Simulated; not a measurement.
# Rh6P4Mg, a composed functional: a self-consistent calculation at fixed positions

Program: an electronic-structure code (development build), plane waves with its own PAW datasets. The cell is a slab in vacuum. It was generated, and needn't be a real material.

## Input

Lengths are in Å, energies in eV and positions fractional. Keys for the starting density, mixing and convergence are left out.

```yaml
crystal:
  lattice:
    - [6.92193, 0.0, 0.0]
    - [0.025507, -3.519298, 0.0]
    - [0.0, 0.0, 22.13662699]
  atoms:
    - { symbol: Rh, position: [0.457492, 0.464973, 0.51515105] }
    - { symbol: Rh, position: [0.655483, 0.492412, 0.39964377] }
    - { symbol: Rh, position: [0.223302, 0.539087, 0.38397901] }
    - { symbol: Rh, position: [0.9601, 0.024928, 0.6005069] }
    - { symbol: Rh, position: [0.137798, 0.974818, 0.4864805] }
    - { symbol: Rh, position: [0.709713, 0.021936, 0.47950444] }
    - { symbol: P, position: [0.42472, 0.989268, 0.42743899] }
    - { symbol: Mg, position: [0.474167, 0.98154, 0.616021] }
    - { symbol: P, position: [0.937614, 0.497008, 0.43751314] }
    - { symbol: P, position: [0.732138, 0.468882, 0.55769481] }
    - { symbol: P, position: [0.151541, 0.489415, 0.56825756] }
kpoints:
  mp_grid: { grid: [3, 5, 1], shift: [0.0, 0.0, 0.0] }
magnetization:
  spin_polarized: false
scf:
  occupations: { method: fermi_dirac }
  lower_state_search: "off"
hamiltonian:
  pseudopotentials: { kind: paw }
  xc:
    exchange: { pbe: { weight: 1.0, kappa: 0.842, mu: 0.1289 } }
    correlation: pbe
efield:
  axis: 3
  dipole_correction: true
  amplitude: -0.079
basis:
  ecutwfc: 420
```

## Result

- Free energy: -42875.9598 eV per cell, -3897.8145 eV per atom (its zero depends on the PAW datasets)
- Energy extrapolated to zero smearing: -42875.8576 eV per cell
- Valence electrons: 132
- k-points at the start of the run: 8
- Spin: not polarised

Electrons near each atom are the smooth valence density's integral over a sphere (radii in Å: Rh 1.40, P 1.39, Mg 1.40). The spheres may overlap, only waves up to 11 Å⁻¹ are summed, and the values aren't ionic charges.

| Atom | Electrons |
|---|---|
| Rh 1 | 16.71 |
| Rh 2 | 16.60 |
| Rh 3 | 16.23 |
| Rh 4 | 16.35 |
| Rh 5 | 16.43 |
| Rh 6 | 16.82 |
| P 7 | 5.17 |
| Mg 8 | 8.77 |
| P 9 | 5.16 |
| P 10 | 5.10 |
| P 11 | 4.89 |

Long-wave Fourier components of the smooth valence density, as its integral over the cell times exp(-iG·r), in electrons:

| h k l | d, Å | Re | Im |
|---|---|---|---|
| 0 0 1 | 22.137 | -115 | -6.86 |
| 0 0 2 | 11.068 | 73.6 | 10.9 |
| 0 0 3 | 7.379 | -26.0 | -10.9 |
| 1 0 0 | 6.922 | -6.68 | -0.48 |
| 1 0 1 | 6.606 | 3.54 | 4.91 |
| 1 0 -1 | 6.606 | 9.15 | -6.06 |
| 1 0 2 | 5.869 | -2.71 | -6.11 |
| 1 0 -2 | 5.869 | -8.57 | 11.5 |
| 0 0 4 | 5.534 | -7.45 | 7.94 |
| 1 0 3 | 5.048 | 5.52 | 4.88 |
| 1 0 -3 | 5.048 | 4.78 | -12.3 |
| 0 0 5 | 4.427 | 16.7 | -4.51 |
| 1 0 4 | 4.322 | -10.8 | -2.68 |
| 1 0 -4 | 4.322 | 0.11 | 6.42 |

This state isn't known to be the ground state.
